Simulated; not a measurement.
# CeO6MoBa2, r2SCAN: a self-consistent calculation at fixed positions

Program: an electronic-structure code (development build), plane waves with its own PAW datasets. The cell is a known structure type with other elements put in, then strained and with its atoms displaced. It was generated, and needn't be a real material.

## Input

Lengths are in Å, energies in eV and positions fractional. Keys for the starting density, mixing and convergence are left out.

```yaml
crystal:
  lattice:
    - [-0.000486, 6.030903, -0.002812]
    - [6.009223, -0.000486, 0.001881]
    - [3.003034, 3.017204, -4.274462]
  atoms:
    - { symbol: Ce, position: [0.460044, 0.454989, 0.034152] }
    - { symbol: O, position: [0.21897, 0.282782, 0.532781] }
    - { symbol: O, position: [0.790665, 0.787857, 0.436095] }
    - { symbol: Mo, position: [0.017334, 0.039077, 0.948224] }
    - { symbol: Ba, position: [0.742829, 0.264539, 0.479385] }
    - { symbol: Ba, position: [0.206505, 0.764658, 0.539004] }
    - { symbol: O, position: [0.216008, 0.220828, 0.033098] }
    - { symbol: O, position: [0.239924, 0.796384, 0.980619] }
    - { symbol: O, position: [0.776674, 0.783759, 0.042081] }
    - { symbol: O, position: [0.722136, 0.231352, 0.038692] }
kpoints:
  mp_grid: { grid: [4, 4, 4], shift: [0.5, 0.5, 0.5] }
magnetization:
  spin_polarized: false
scf:
  occupations: { method: methfessel_paxton, width: 0.0248 }
  lower_state_search: standard
hamiltonian:
  pseudopotentials: { kind: paw }
  xc: r2scan
basis:
  ecutwfc: 500
```

## Result

- Free energy: -26909.2744 eV per cell, -2690.9274 eV per atom (its zero depends on the PAW datasets)
- Energy extrapolated to zero smearing: -26909.2745 eV per cell
- Valence electrons: 82
- k-points at the start of the run: 32
- Spin: not polarised

Electrons near each atom are the smooth valence density's integral over a sphere (radii in Å: Ce 1.40, O 0.95, Mo 1.40, Ba 1.40). The spheres may overlap, only waves up to 11 Å⁻¹ are summed, and the values aren't ionic charges.

| Atom | Electrons |
|---|---|
| Ce 1 | 9.76 |
| O 2 | 5.88 |
| O 3 | 5.66 |
| Mo 4 | 13.92 |
| Ba 5 | 7.35 |
| Ba 6 | 7.36 |
| O 7 | 5.81 |
| O 8 | 5.70 |
| O 9 | 5.80 |
| O 10 | 5.75 |

Long-wave Fourier components of the smooth valence density, as its integral over the cell times exp(-iG·r), in electrons:

| h k l | d, Å | Re | Im |
|---|---|---|---|
| 1 0 1 | 4.930 | 7.93 | 1.54 |
| 1 0 0 | 4.926 | 8.20 | -2.94 |
| 0 1 0 | 4.918 | 7.28 | -4.91 |
| 0 1 1 | 4.915 | 6.01 | -0.50 |
| 0 0 1 | 4.274 | 16.2 | -1.87 |
| 1 -1 0 | 4.257 | 16.7 | -1.44 |
| 1 1 1 | 4.256 | 17.4 | 2.11 |
| 1 -1 1 | 3.018 | 9.71 | -2.08 |
| 1 1 2 | 3.016 | 11.6 | 5.82 |
| 1 1 0 | 3.016 | 9.75 | 2.64 |
| 2 0 1 | 3.015 | 10.5 | 4.22 |
| 1 -1 -1 | 3.014 | 10.2 | 0.71 |
| 0 2 1 | 3.005 | 9.89 | 0.04 |
| 1 0 2 | 2.577 | 2.08 | 2.64 |

This state isn't known to be the ground state.
